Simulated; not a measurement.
# Sr2MnO4, r2SCAN: a self-consistent calculation at fixed positions

Program: an electronic-structure code (development build), plane waves with its own PAW datasets. The cell matches entry 1008125 of the Crystallography Open Database, at 1.030 times its volume per atom.

## Input

Lengths are in Å, energies in eV and positions fractional. Keys for the starting density, mixing and convergence are left out.

```yaml
crystal:
  lattice:
    - [-1.91232814, 1.91232814, 6.31012739]
    - [1.91232814, -1.91232814, 6.31012739]
    - [1.91232814, 1.91232814, -6.31012739]
  atoms:
    - { symbol: Sr, position: [0.356, 0.356, 0.0] }
    - { symbol: Sr, position: [0.644, 0.644, 0.0] }
    - { symbol: Mn, position: [0.0, 0.0, 0.0] }
    - { symbol: O, position: [0.5, 0.0, 0.5] }
    - { symbol: O, position: [0.0, 0.5, 0.5] }
    - { symbol: O, position: [0.157, 0.157, 0.0] }
    - { symbol: O, position: [0.843, 0.843, 0.0] }
kpoints:
  mp_grid: { grid: [5, 5, 7], shift: [0.0, 0.0, 0.0] }
magnetization:
  spin_polarized: true
scf:
  occupations: { method: fermi_dirac }
hamiltonian:
  pseudopotentials: { kind: paw }
  xc: r2scan
basis:
  ecutwfc: 500
```

## Result

- Free energy: -13297.4700 eV per cell, -1899.6386 eV per atom (its zero depends on the PAW datasets)
- Energy extrapolated to zero smearing: -13297.4652 eV per cell
- Valence electrons: 59
- k-points at the start of the run: 54
- Spin: collinear
- Total spin moment of the cell: about 3.0 μB

Electrons near each atom are the smooth valence density's integral over a sphere (radii in Å: Sr 1.40, Mn 1.40, O 0.95). The spheres may overlap, only waves up to 11 Å⁻¹ are summed, and the values aren't ionic charges. The spin moments are the program's own, from other spheres that don't overlap.

| Atom | Electrons | Spin moment, μB |
|---|---|---|
| Sr 1 | 8.10 | 0.00 |
| Sr 2 | 8.10 | 0.00 |
| Mn 3 | 15.49 | 2.50 |
| O 4 | 5.77 | 0.06 |
| O 5 | 5.77 | 0.06 |
| O 6 | 5.66 | 0.01 |
| O 7 | 5.66 | 0.01 |

Long-wave Fourier components of the smooth valence density, as its integral over the cell times exp(-iG·r), in electrons:

| h k l | d, Å | Re | Im |
|---|---|---|---|
| 1 1 -1 | 6.310 | 16.6 | 0.00 |
| 0 1 0 | 3.660 | 9.75 | 0.00 |
| 0 1 -1 | 3.660 | 9.75 | 0.00 |
| 1 0 0 | 3.660 | 9.75 | 0.00 |
| 1 0 -1 | 3.660 | 9.75 | 0.00 |
| 2 2 -2 | 3.155 | 4.36 | 0.00 |
| 1 2 -1 | 2.830 | 9.02 | 0.00 |
| 1 2 -2 | 2.830 | 9.02 | 0.00 |
| 2 1 -1 | 2.830 | 9.02 | 0.00 |
| 2 1 -2 | 2.830 | 9.02 | 0.00 |
| 1 -1 0 | 2.704 | 17.7 | 0.00 |
| 0 0 1 | 2.704 | 17.7 | 0.00 |
| 0 2 -1 | 2.486 | -3.71 | 0.00 |
| 1 1 0 | 2.486 | -3.71 | 0.00 |

This state isn't known to be the ground state.
